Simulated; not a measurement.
# Co2C2O6, PBE +U: a self-consistent calculation at fixed positions

Program: an electronic-structure code (development build), plane waves with its own PAW datasets. The cell is strained, with displaced atoms. It was generated, and needn't be a real material.

## Input

Lengths are in Å, energies in eV and positions fractional. Keys for the starting density, mixing and convergence are left out.

```yaml
crystal:
  lattice:
    - [4.654913, 0.027329, 0.004156]
    - [-2.303789, 4.029174, -0.007998]
    - [-0.011332, -2.702536, 5.039375]
  atoms:
    - { symbol: Co, position: [0.002986, 0.002883, 0.00176], spin: 3.0 }
    - { symbol: Co, position: [0.501221, 7.7e-05, 0.496732], spin: -3.0 }
    - { symbol: C, position: [0.249805, 0.495658, 0.752434] }
    - { symbol: C, position: [0.752581, 0.505215, 0.248543] }
    - { symbol: O, position: [0.525507, 0.50089, 0.749192] }
    - { symbol: O, position: [0.250722, 0.777839, 0.748783] }
    - { symbol: O, position: [0.976275, 0.227511, 0.756898] }
    - { symbol: O, position: [0.471439, 0.496437, 0.249295] }
    - { symbol: O, position: [0.747348, 0.223821, 0.247099] }
    - { symbol: O, position: [0.026513, 0.780253, 0.250907] }
kpoints:
  mp_grid: { grid: [5, 5, 4], shift: [0.5, 0.0, 0.5] }
magnetization:
  spin_polarized: true
scf:
  occupations: { method: fermi_dirac }
hamiltonian:
  pseudopotentials: { kind: paw }
  xc: pbe
  hubbard:
    projectors: all-electron-ortho-atomic
    sites: [{ species: Co, l: d, u_eff: 6.18 }]
basis:
  ecutwfc: 420
```

## Result

- Free energy: -14153.0056 eV per cell, -1415.3006 eV per atom (its zero depends on the PAW datasets)
- Energy extrapolated to zero smearing: -14153.0056 eV per cell
- Valence electrons: 78
- k-points at the start of the run: 50
- Spin: collinear
- Total spin moment of the cell: about 0.0 μB

Electrons near each atom are the smooth valence density's integral over a sphere (radii in Å: Co 1.39, C 1.06, O 0.95). The spheres may overlap, only waves up to 11 Å⁻¹ are summed, and the values aren't ionic charges. The spin moments are the program's own, from other spheres that don't overlap.

| Atom | Electrons | Spin moment, μB |
|---|---|---|
| Co 1 | 16.30 | 2.64 |
| Co 2 | 16.24 | -2.65 |
| C 3 | 5.91 | 0.00 |
| C 4 | 5.93 | 0.00 |
| O 5 | 6.01 | 0.00 |
| O 6 | 5.95 | 0.00 |
| O 7 | 6.00 | 0.00 |
| O 8 | 5.99 | 0.00 |
| O 9 | 5.99 | 0.00 |
| O 10 | 6.00 | 0.00 |

Long-wave Fourier components of the smooth valence density, as the integral over the cell of the density times exp(-iG·r), in electrons:

| h k l | d, Å | Re | Im |
|---|---|---|---|
| 0 0 1 | 5.035 | 0.34 | -0.46 |
| 1 0 0 | 3.916 | -0.05 | -0.35 |
| 1 -1 0 | 3.876 | 0.18 | -0.01 |
| 1 0 -1 | 3.572 | 15.6 | -0.36 |
| 0 1 0 | 3.560 | 15.5 | -0.36 |
| 1 -1 1 | 3.549 | 15.2 | 0.18 |
| 0 1 -2 | 2.764 | 32.8 | -0.44 |
| 1 0 1 | 2.764 | 33.3 | -0.06 |
| 1 -1 -1 | 2.746 | 33.0 | 0.13 |
| 0 0 2 | 2.518 | -4.18 | 0.34 |
| 1 0 -2 | 2.422 | -0.04 | 0.27 |
| 1 -1 2 | 2.417 | -0.48 | -0.42 |
| 0 1 1 | 2.417 | -0.01 | -0.98 |
| 1 1 -1 | 2.344 | 14.8 | -0.54 |

This state isn't known to be the ground state.
